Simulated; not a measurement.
# Si2Ir2Nd, PBE +U: a self-consistent calculation at fixed positions

Program: an electronic-structure code (development build), plane waves with its own PAW datasets. The cell is a known structure type with other elements put in, then strained and with its atoms displaced. It was generated, and needn't be a real material.

## Input

Lengths are in Å, energies in eV and positions fractional. Keys for the starting density, mixing and convergence are left out.

```yaml
crystal:
  lattice:
    - [0.001685, 4.066834, -0.021525]
    - [4.072765, 0.001685, 0.007069]
    - [2.027763, 2.06307, -5.445847]
  atoms:
    - { symbol: Si, position: [0.371088, 0.407842, 0.229293] }
    - { symbol: Si, position: [0.622187, 0.618744, 0.755174] }
    - { symbol: Ir, position: [0.738259, 0.250469, 0.507019] }
    - { symbol: Ir, position: [0.260093, 0.737868, 0.498925] }
    - { symbol: Nd, position: [0.985551, 0.982675, 0.0084] }
kpoints:
  mp_grid: { grid: [5, 5, 4], shift: [0.0, 0.0, 0.5] }
magnetization:
  spin_polarized: true
scf:
  occupations: { method: gaussian, width: 0.203 }
hamiltonian:
  pseudopotentials: { kind: paw }
  xc: pbe
  hubbard:
    projectors: all-electron-ortho-atomic
    sites:
      - { species: Ir, l: d, u_eff: 3.25 }
      - { species: Nd, l: f, u_eff: 7.34 }
basis:
  ecutwfc: 420
```

## Result

- Free energy: -32472.2751 eV per cell, -6494.4550 eV per atom (its zero depends on the PAW datasets)
- Energy extrapolated to zero smearing: -32472.2522 eV per cell
- Valence electrons: 56
- k-points at the start of the run: 50
- Spin: collinear
- Total spin moment of the cell: about 3.2 μB

Electrons near each atom are the smooth valence density's integral over a sphere (radii in Å: Si 1.40, Ir 1.40, Nd 1.40). The spheres may overlap, only waves up to 11 Å⁻¹ are summed, and the values aren't ionic charges. The spin moments are the program's own, from other spheres that don't overlap.

| Atom | Electrons | Spin moment, μB |
|---|---|---|
| Si 1 | 3.66 | 0.00 |
| Si 2 | 3.77 | 0.00 |
| Ir 3 | 16.16 | 0.01 |
| Ir 4 | 16.17 | 0.01 |
| Nd 5 | 11.44 | 3.03 |

Long-wave Fourier components of the smooth valence density, as the integral over the cell of the density times exp(-iG·r), in electrons:

| h k l | d, Å | Re | Im |
|---|---|---|---|
| 0 0 1 | 5.438 | -17.6 | 0.00 |
| 1 0 1 | 3.822 | 6.68 | 0.12 |
| 0 1 0 | 3.818 | 4.53 | 1.12 |
| 0 1 1 | 3.810 | 7.53 | 0.60 |
| 1 0 0 | 3.796 | 4.13 | 0.69 |
| 1 1 1 | 2.879 | -11.3 | 0.41 |
| 1 -1 0 | 2.877 | -11.1 | 0.71 |
| 1 0 2 | 2.721 | 6.21 | 0.03 |
| 0 0 2 | 2.719 | 21.9 | -1.44 |
| 0 1 -1 | 2.713 | 6.60 | 0.81 |
| 0 1 2 | 2.703 | 4.96 | 0.04 |
| 1 0 -1 | 2.692 | 8.12 | 0.81 |
| 1 -1 1 | 2.553 | 21.9 | -1.16 |
| 1 1 2 | 2.550 | 21.7 | 0.55 |

This state isn't known to be the ground state. An open f shell has many self-consistent states, and a run often ends in a higher one.
